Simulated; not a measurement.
# NaRhRb2F6, PBE: a self-consistent calculation at fixed positions

Program: an electronic-structure code (development build), plane waves with its own PAW datasets. The cell matches entry 1539956 of the Crystallography Open Database, at 1.000 times its volume per atom.

## Input

Lengths are in Å, energies in eV and positions fractional. Keys for the starting density, mixing and convergence are left out.

```yaml
crystal:
  lattice:
    - [0.0, 4.24569, 4.24569]
    - [4.24569, 0.0, 4.24569]
    - [4.24569, 4.24569, 0.0]
  atoms:
    - { symbol: Na, position: [0.5, 0.5, 0.5] }
    - { symbol: Rh, position: [0.0, 0.0, 0.0] }
    - { symbol: Rb, position: [0.25, 0.25, 0.25] }
    - { symbol: Rb, position: [0.75, 0.75, 0.75] }
    - { symbol: F, position: [0.766, 0.234, 0.234] }
    - { symbol: F, position: [0.234, 0.766, 0.234] }
    - { symbol: F, position: [0.234, 0.766, 0.766] }
    - { symbol: F, position: [0.766, 0.234, 0.766] }
    - { symbol: F, position: [0.234, 0.234, 0.766] }
    - { symbol: F, position: [0.766, 0.766, 0.234] }
kpoints:
  mp_grid: { grid: [4, 4, 4], shift: [0.0, 0.0, 0.0] }
magnetization:
  spin_polarized: false
scf:
  occupations: { method: fermi_dirac }
  lower_state_search: "off"
hamiltonian:
  pseudopotentials: { kind: paw }
  xc: pbe
basis:
  ecutwfc: 420
```

## Result

- Free energy: -19281.3151 eV per cell, -1928.1315 eV per atom (its zero depends on the PAW datasets)
- Energy extrapolated to zero smearing: -19281.3151 eV per cell
- Valence electrons: 86
- k-points at the start of the run: 8
- Spin: not polarised

Electrons near each atom are the smooth valence density's integral over a sphere (radii in Å: Na 1.40, Rh 1.40, Rb 1.40, F 0.96). The spheres may overlap, only waves up to 11 Å⁻¹ are summed, and the values aren't ionic charges.

| Atom | Electrons |
|---|---|
| Na 1 | 8.44 |
| Rh 2 | 16.65 |
| Rb 3 | 7.46 |
| Rb 4 | 7.46 |
| F 5 | 6.71 |
| F 6 | 6.71 |
| F 7 | 6.71 |
| F 8 | 6.71 |
| F 9 | 6.71 |
| F 10 | 6.71 |

Long-wave Fourier components of the smooth valence density, as its integral over the cell times exp(-iG·r), in electrons:

| h k l | d, Å | Re | Im |
|---|---|---|---|
| 0 0 1 | 4.902 | 9.98 | 0.00 |
| 0 1 0 | 4.902 | 9.98 | 0.00 |
| 1 0 0 | 4.902 | 9.98 | 0.00 |
| 1 1 1 | 4.902 | 9.98 | 0.00 |
| 0 1 1 | 4.246 | 21.5 | 0.00 |
| 1 0 1 | 4.246 | 21.5 | 0.00 |
| 1 1 0 | 4.246 | 21.5 | 0.00 |
| 0 1 -1 | 3.002 | 15.0 | 0.00 |
| 1 0 -1 | 3.002 | 15.0 | 0.00 |
| 1 1 2 | 3.002 | 15.0 | 0.00 |
| 1 2 1 | 3.002 | 15.0 | 0.00 |
| 1 -1 0 | 3.002 | 15.0 | 0.00 |
| 2 1 1 | 3.002 | 15.0 | 0.00 |
| 0 1 2 | 2.560 | 1.97 | 0.00 |

This state isn't known to be the ground state.
